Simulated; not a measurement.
# Mg2Sb2Ba, a composed functional: a self-consistent calculation at fixed positions

Program: an electronic-structure code (development build), plane waves with its own PAW datasets. The cell is strained, with displaced atoms. It was generated, and needn't be a real material.

## Input

Lengths are in Å, energies in eV and positions fractional. Keys for the starting density, mixing and convergence are left out.

```yaml
crystal:
  lattice:
    - [2.369889, 4.107586, 0.076068]
    - [-2.397321, 4.123424, 0.057384]
    - [0.031726, 0.130837, 7.964198]
  atoms:
    - { symbol: Mg, position: [0.340329, 0.32804, 0.629609] }
    - { symbol: Mg, position: [0.671531, 0.660464, 0.372461] }
    - { symbol: Sb, position: [0.336506, 0.33597, 0.264469] }
    - { symbol: Sb, position: [0.677477, 0.658907, 0.737332] }
    - { symbol: Ba, position: [0.980311, 0.996739, 0.006477] }
kpoints:
  mp_grid: { grid: [5, 4, 3], shift: [0.0, 0.5, 0.0] }
magnetization:
  spin_polarized: false
scf:
  occupations: { method: gaussian, width: 0.0583 }
  lower_state_search: "off"
hamiltonian:
  pseudopotentials: { kind: paw }
  xc: { exchange: { slater: 0.64, rpw86: 0.36 }, correlation: lda }
basis:
  ecutwfc: 420
```

## Result

- Free energy: -22580.0086 eV per cell, -4516.0017 eV per atom (its zero depends on the PAW datasets)
- Energy extrapolated to zero smearing: -22580.0086 eV per cell
- Valence electrons: 60
- k-points at the start of the run: 30
- Spin: not polarised

Electrons near each atom are the smooth valence density's integral over a sphere (radii in Å: Mg 1.40, Sb 1.40, Ba 1.40). The spheres may overlap, only waves up to 11 Å⁻¹ are summed, and the values aren't ionic charges.

| Atom | Electrons |
|---|---|
| Mg 1 | 8.89 |
| Mg 2 | 8.90 |
| Sb 3 | 13.32 |
| Sb 4 | 13.30 |
| Ba 5 | 7.37 |

Long-wave Fourier components of the smooth valence density, as its integral over the cell times exp(-iG·r), in electrons:

| h k l | d, Å | Re | Im |
|---|---|---|---|
| 0 0 1 | 7.961 | -6.92 | -0.23 |
| 0 1 0 | 4.137 | -14.5 | -0.37 |
| 1 1 0 | 4.114 | -13.6 | 1.09 |
| 1 0 0 | 4.112 | -13.5 | 1.44 |
| 0 0 2 | 3.980 | -17.2 | -0.17 |
| 1 1 1 | 3.704 | 19.4 | -0.12 |
| 1 0 1 | 3.689 | 2.18 | 0.60 |
| 0 1 1 | 3.685 | 2.87 | 0.17 |
| 0 1 -1 | 3.657 | 18.9 | 0.50 |
| 1 0 -1 | 3.619 | 19.2 | 0.15 |
| 1 1 -1 | 3.607 | 2.27 | 1.30 |
| 1 1 2 | 2.908 | 21.6 | -0.23 |
| 1 0 2 | 2.894 | 2.24 | 0.13 |
| 0 1 2 | 2.882 | 2.91 | -0.41 |

This state isn't known to be the ground state.
